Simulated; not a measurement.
# Fe4H4O7Tl, a composed functional +U: a self-consistent calculation at fixed positions

Program: an electronic-structure code (development build), plane waves with its own PAW datasets. The cell is a crystal's, with a point defect. It was generated, and needn't be a real material.

## Input

Lengths are in Å, energies in eV and positions fractional. Keys for the starting density, mixing and convergence are left out.

```yaml
crystal:
  lattice:
    - [10.501897, 0.034415, 0.101626]
    - [0.010459, 3.14236, 0.116468]
    - [0.046951, 0.177052, 4.822023]
  atoms:
    - { symbol: Fe, position: [0.143537, 0.228496, 0.971358], spin: 4.0 }
    - { symbol: Fe, position: [0.354311, 0.750994, 0.463772], spin: 4.0 }
    - { symbol: Fe, position: [0.651123, 0.235362, 0.552318], spin: 4.0 }
    - { symbol: Fe, position: [0.856075, 0.755433, 0.049718], spin: 4.0 }
    - { symbol: H, position: [0.895694, 0.2623, 0.600098] }
    - { symbol: H, position: [0.601923, 0.753958, 0.094404] }
    - { symbol: H, position: [0.398156, 0.265158, 0.897713] }
    - { symbol: H, position: [0.10174, 0.74345, 0.397537] }
    - { symbol: O, position: [0.797438, 0.24382, 0.28349] }
    - { symbol: O, position: [0.706956, 0.739711, 0.78719] }
    - { symbol: O, position: [0.295289, 0.23306, 0.219778] }
    - { symbol: O, position: [0.200203, 0.755238, 0.688702] }
    - { symbol: Tl, position: [0.943098, 0.234992, 0.810547] }
    - { symbol: O, position: [0.552606, 0.760272, 0.322916] }
    - { symbol: O, position: [0.456017, 0.244295, 0.704129] }
    - { symbol: O, position: [0.047976, 0.73743, 0.195453] }
kpoints:
  mp_grid: { grid: [2, 6, 4], shift: [0.5, 0.0, 0.5] }
magnetization:
  spin_polarized: true
scf:
  occupations: { method: fermi_dirac, width: 0.0374 }
hamiltonian:
  pseudopotentials: { kind: paw }
  xc: { exchange: { b88: 0.53, slater: 0.47 }, correlation: pbe }
  hubbard:
    sites: [{ species: Fe, l: d, u: 1.93, j: 0.94 }]
    projectors: all-electron-ortho-atomic
basis:
  ecutwfc: 420
```

## Result

- Free energy: -33006.2884 eV per cell, -2062.8930 eV per atom (its zero depends on the PAW datasets)
- Energy extrapolated to zero smearing: -33006.2845 eV per cell
- Valence electrons: 123
- k-points at the start of the run: 24
- Spin: collinear
- Total spin moment of the cell: about 0.9 μB

Electrons near each atom are the smooth valence density's integral over a sphere (radii in Å: Fe 1.40, H 0.66, O 0.95, Tl 1.40). The spheres may overlap, only waves up to 11 Å⁻¹ are summed, and the values aren't ionic charges. The spin moments are the program's own, from other spheres that don't overlap.

| Atom | Electrons | Spin moment, μB |
|---|---|---|
| Fe 1 | 15.75 | 3.10 |
| Fe 2 | 15.46 | -3.62 |
| Fe 3 | 15.48 | 3.65 |
| Fe 4 | 16.73 | -2.33 |
| H 5 | 1.25 | -0.01 |
| H 6 | 0.60 | 0.00 |
| H 7 | 0.74 | 0.00 |
| H 8 | 0.70 | 0.00 |
| O 9 | 5.59 | -0.04 |
| O 10 | 5.60 | 0.18 |
| O 11 | 5.59 | -0.13 |
| O 12 | 5.57 | 0.01 |
| Tl 13 | 12.64 | -0.01 |
| O 14 | 5.61 | 0.07 |
| O 15 | 5.67 | -0.05 |
| O 16 | 5.69 | 0.05 |

Long-wave Fourier components of the smooth valence density, as its integral over the cell times exp(-iG·r), in electrons:

| h k l | d, Å | Re | Im |
|---|---|---|---|
| 1 0 0 | 10.500 | 6.86 | 3.26 |
| 2 0 0 | 5.250 | -10.7 | 3.57 |
| 0 0 1 | 4.811 | 1.09 | 3.68 |
| 1 0 1 | 4.406 | 33.5 | 2.58 |
| 1 0 -1 | 4.343 | 38.8 | -0.23 |
| 2 0 1 | 3.581 | 11.1 | 3.66 |
| 2 0 -1 | 3.514 | -5.84 | -1.38 |
| 3 0 0 | 3.500 | 0.75 | 2.29 |
| 0 1 0 | 3.136 | 4.29 | -2.53 |
| 1 1 0 | 3.009 | 1.66 | -2.71 |
| 1 -1 0 | 3.000 | -0.85 | 1.87 |
| 3 0 1 | 2.856 | -32.4 | 2.52 |
| 3 0 -1 | 2.805 | -29.6 | -1.32 |
| 0 1 1 | 2.720 | 14.0 | -1.98 |

This state isn't known to be the ground state.
